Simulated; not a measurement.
# Li2GeTeCl6, HSE06: a self-consistent calculation at fixed positions

Program: an electronic-structure code (development build), plane waves with its own PAW datasets. The cell is a known structure type with other elements put in, at an estimated volume. It was generated, and needn't be a real material.

## Input

Lengths are in Å, energies in eV and positions fractional. Keys for the starting density, mixing and convergence are left out.

```yaml
crystal:
  lattice:
    - [3.192681, 5.529883, 0.0]
    - [-3.192681, 5.529883, 0.0]
    - [0.0, -3.686588, 6.10716]
  atoms:
    - { symbol: Li, position: [0.30167, 0.30167, 0.90501] }
    - { symbol: Li, position: [0.03233, 0.03233, 0.09699] }
    - { symbol: Ge, position: [0.50701, 0.50701, 0.52103] }
    - { symbol: Te, position: [0.82695, 0.82695, 0.48085] }
    - { symbol: Cl, position: [0.873, 0.617, 0.725] }
    - { symbol: Cl, position: [0.235, 0.873, 0.725] }
    - { symbol: Cl, position: [0.617, 0.235, 0.725] }
    - { symbol: Cl, position: [0.103, 0.455, 0.275] }
    - { symbol: Cl, position: [0.717, 0.103, 0.275] }
    - { symbol: Cl, position: [0.455, 0.717, 0.275] }
kpoints:
  mp_grid: { grid: [2, 2, 2], shift: [0, 0, 0] }
magnetization:
  spin_polarized: false
scf:
  occupations: { method: fermi_dirac }
hamiltonian:
  pseudopotentials: { kind: paw }
  xc: hse06
basis:
  ecutwfc: 420
```

## Result

The hybrid ran on the mesh above. Its free energy and density were then corrected to a 4×4×3 mesh, by adding the change that a PBE run showed between the two meshes.

- Free energy: -18173.6527 eV per cell, -1817.3653 eV per atom (its zero depends on the PAW datasets)
- Valence electrons: 78
- k-points at the start of the run: 4
- Spin: not polarised

Electrons near each atom are the smooth valence density's integral over a sphere (radii in Å: Li 1.40, Ge 1.40, Te 1.40, Cl 1.28). The spheres may overlap, only waves up to 11 Å⁻¹ are summed, and the values aren't ionic charges.

| Atom | Electrons |
|---|---|
| Li 1 | 2.39 |
| Li 2 | 2.37 |
| Ge 3 | 12.96 |
| Te 4 | 14.29 |
| Cl 5 | 6.35 |
| Cl 6 | 6.35 |
| Cl 7 | 6.35 |
| Cl 8 | 6.35 |
| Cl 9 | 6.35 |
| Cl 10 | 6.35 |

Long-wave Fourier components of the smooth valence density, as its integral over the cell times exp(-iG·r), in electrons:

| h k l | d, Å | Re | Im |
|---|---|---|---|
| 0 0 1 | 6.107 | -27.4 | -0.04 |
| 0 1 0 | 5.294 | -6.28 | 12.1 |
| 1 0 0 | 5.294 | -6.28 | 12.1 |
| 1 1 -1 | 5.294 | -6.28 | -12.1 |
| 1 1 0 | 4.734 | 6.60 | 12.2 |
| 0 1 -1 | 4.734 | 6.60 | -12.2 |
| 1 0 -1 | 4.734 | 6.60 | -12.2 |
| 0 1 1 | 3.527 | 7.27 | -13.4 |
| 1 0 1 | 3.527 | 7.27 | -13.4 |
| 1 1 -2 | 3.527 | 7.27 | 13.4 |
| 1 2 -1 | 3.193 | 12.6 | 0.06 |
| 2 1 -1 | 3.193 | 12.6 | -0.07 |
| 1 -1 0 | 3.193 | 12.6 | 0.06 |
| 0 1 -2 | 3.055 | -3.35 | 5.22 |

This state isn't known to be the ground state.
